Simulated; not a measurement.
# Mn4Y2, PBEsol: a self-consistent calculation at fixed positions

Program: an electronic-structure code (development build), plane waves with its own PAW datasets. The cell matches entry 1538709 of the Crystallography Open Database, at 0.972 times its volume per atom.

## Input

Lengths are in Å, energies in eV and positions fractional. Keys for the starting density, mixing and convergence are left out.

```yaml
crystal:
  lattice:
    - [0.0, 3.79375452, 3.79375452]
    - [3.79375452, 0.0, 3.79375452]
    - [3.79375452, 3.79375452, 0.0]
  atoms:
    - { symbol: Mn, position: [0.625, 0.625, 0.625] }
    - { symbol: Mn, position: [0.125, 0.625, 0.625] }
    - { symbol: Mn, position: [0.625, 0.625, 0.125] }
    - { symbol: Mn, position: [0.625, 0.125, 0.625] }
    - { symbol: "Y", position: [0.0, 0.0, 0.0] }
    - { symbol: "Y", position: [0.25, 0.25, 0.25] }
kpoints:
  mp_grid: { grid: [4, 4, 4], shift: [0.0, 0.0, 0.0] }
magnetization:
  spin_polarized: false
scf:
  occupations: { method: fermi_dirac }
  lower_state_search: "off"
hamiltonian:
  pseudopotentials: { kind: paw }
  xc: pbesol
basis:
  ecutwfc: 420
```

## Result

- Free energy: -23063.0874 eV per cell, -3843.8479 eV per atom (its zero depends on the PAW datasets)
- Energy extrapolated to zero smearing: -23062.9034 eV per cell
- Valence electrons: 82
- k-points at the start of the run: 8
- Spin: not polarised

Electrons near each atom are the smooth valence density's integral over a sphere (radii in Å: Mn 1.40, Y 1.40). The spheres may overlap, only waves up to 11 Å⁻¹ are summed, and the values aren't ionic charges.

| Atom | Electrons |
|---|---|
| Mn 1 | 14.41 |
| Mn 2 | 14.41 |
| Mn 3 | 14.41 |
| Mn 4 | 14.41 |
| Y 5 | 8.96 |
| Y 6 | 8.96 |

Long-wave Fourier components of the smooth valence density, as its integral over the cell times exp(-iG·r), in electrons:

| h k l | d, Å | Re | Im |
|---|---|---|---|
| 0 1 0 | 4.381 | -10.2 | 10.2 |
| 1 0 0 | 4.381 | -10.2 | 10.2 |
| 1 1 1 | 4.381 | -10.2 | -10.2 |
| 0 0 1 | 4.381 | -10.2 | 10.2 |
| 1 1 2 | 2.683 | 9.08 | 0.00 |
| 1 2 1 | 2.683 | 9.08 | 0.00 |
| 1 -1 0 | 2.683 | 9.08 | 0.00 |
| 2 1 1 | 2.683 | 9.08 | 0.00 |
| 0 1 -1 | 2.683 | 9.08 | 0.00 |
| 1 0 -1 | 2.683 | 9.08 | 0.00 |
| 1 2 2 | 2.288 | 15.6 | -15.6 |
| 1 -1 1 | 2.288 | 15.6 | -15.6 |
| 1 -1 -1 | 2.288 | 15.6 | 15.6 |
| 2 1 2 | 2.288 | 15.6 | -15.6 |

This state isn't known to be the ground state.
